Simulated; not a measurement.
# Se6B2Tl2, PBE: a self-consistent calculation at fixed positions

Program: an electronic-structure code (development build), plane waves with its own PAW datasets. The cell is strained, with displaced atoms. It was generated, and needn't be a real material.

## Input

Lengths are in Å, energies in eV and positions fractional. Keys for the starting density, mixing and convergence are left out.

```yaml
crystal:
  lattice:
    - [-2.770224, 0.026579, 6.346343]
    - [6.062844, 0.030234, 0.027245]
    - [1.675997, 5.908425, 3.224967]
  atoms:
    - { symbol: Se, position: [0.071905, 0.092938, 0.866923] }
    - { symbol: Se, position: [0.941029, 0.461658, 0.130864] }
    - { symbol: B, position: [0.742747, 0.811785, 0.04219] }
    - { symbol: B, position: [0.777981, 0.361133, 0.954775] }
    - { symbol: Se, position: [0.506634, 0.951753, 0.105839] }
    - { symbol: Se, position: [0.617391, 0.563855, 0.896566] }
    - { symbol: Se, position: [0.691605, 0.573937, 0.330781] }
    - { symbol: Se, position: [0.025284, 0.409825, 0.665334] }
    - { symbol: Tl, position: [0.117279, 0.089009, 0.340616] }
    - { symbol: Tl, position: [0.47629, 0.948957, 0.638551] }
kpoints:
  mp_grid: { grid: [3, 4, 3], shift: [0.5, 0.5, 0.0] }
magnetization:
  spin_polarized: false
scf:
  occupations: { method: fermi_dirac }
  lower_state_search: "off"
hamiltonian:
  pseudopotentials: { kind: paw }
  xc: pbe
basis:
  ecutwfc: 420
```

## Result

- Free energy: -56016.1168 eV per cell, -5601.6117 eV per atom (its zero depends on the PAW datasets)
- Energy extrapolated to zero smearing: -56016.1165 eV per cell
- Valence electrons: 128
- k-points at the start of the run: 18
- Spin: not polarised

Electrons near each atom are the smooth valence density's integral over a sphere (radii in Å: Se 1.40, B 1.15, Tl 1.40). The spheres may overlap, only waves up to 11 Å⁻¹ are summed, and the values aren't ionic charges.

| Atom | Electrons |
|---|---|
| Se 1 | 15.30 |
| Se 2 | 15.25 |
| B 3 | 3.19 |
| B 4 | 3.11 |
| Se 5 | 15.15 |
| Se 6 | 15.24 |
| Se 7 | 15.24 |
| Se 8 | 15.20 |
| Tl 9 | 11.17 |
| Tl 10 | 11.16 |

Long-wave Fourier components of the smooth valence density, as its integral over the cell times exp(-iG·r), in electrons:

| h k l | d, Å | Re | Im |
|---|---|---|---|
| 0 0 1 | 5.879 | 19.6 | -1.00 |
| 1 0 1 | 5.623 | 7.69 | 15.6 |
| 1 0 0 | 5.563 | 7.73 | 16.0 |
| 1 -1 0 | 5.374 | -0.02 | -0.23 |
| 0 1 1 | 5.060 | 7.58 | 4.86 |
| 0 1 0 | 5.004 | -7.65 | -4.35 |
| 1 -1 -1 | 3.973 | 15.1 | -2.26 |
| 1 -1 1 | 3.961 | -12.5 | 1.59 |
| 1 1 1 | 3.549 | -0.87 | -1.83 |
| 1 0 2 | 3.356 | -16.3 | 4.40 |
| 1 0 -1 | 3.318 | -13.3 | 3.28 |
| 2 -1 1 | 3.271 | -13.9 | -10.2 |
| 2 -1 0 | 3.263 | 14.8 | 10.1 |
| 0 1 2 | 3.227 | 5.52 | 2.07 |

This state isn't known to be the ground state.
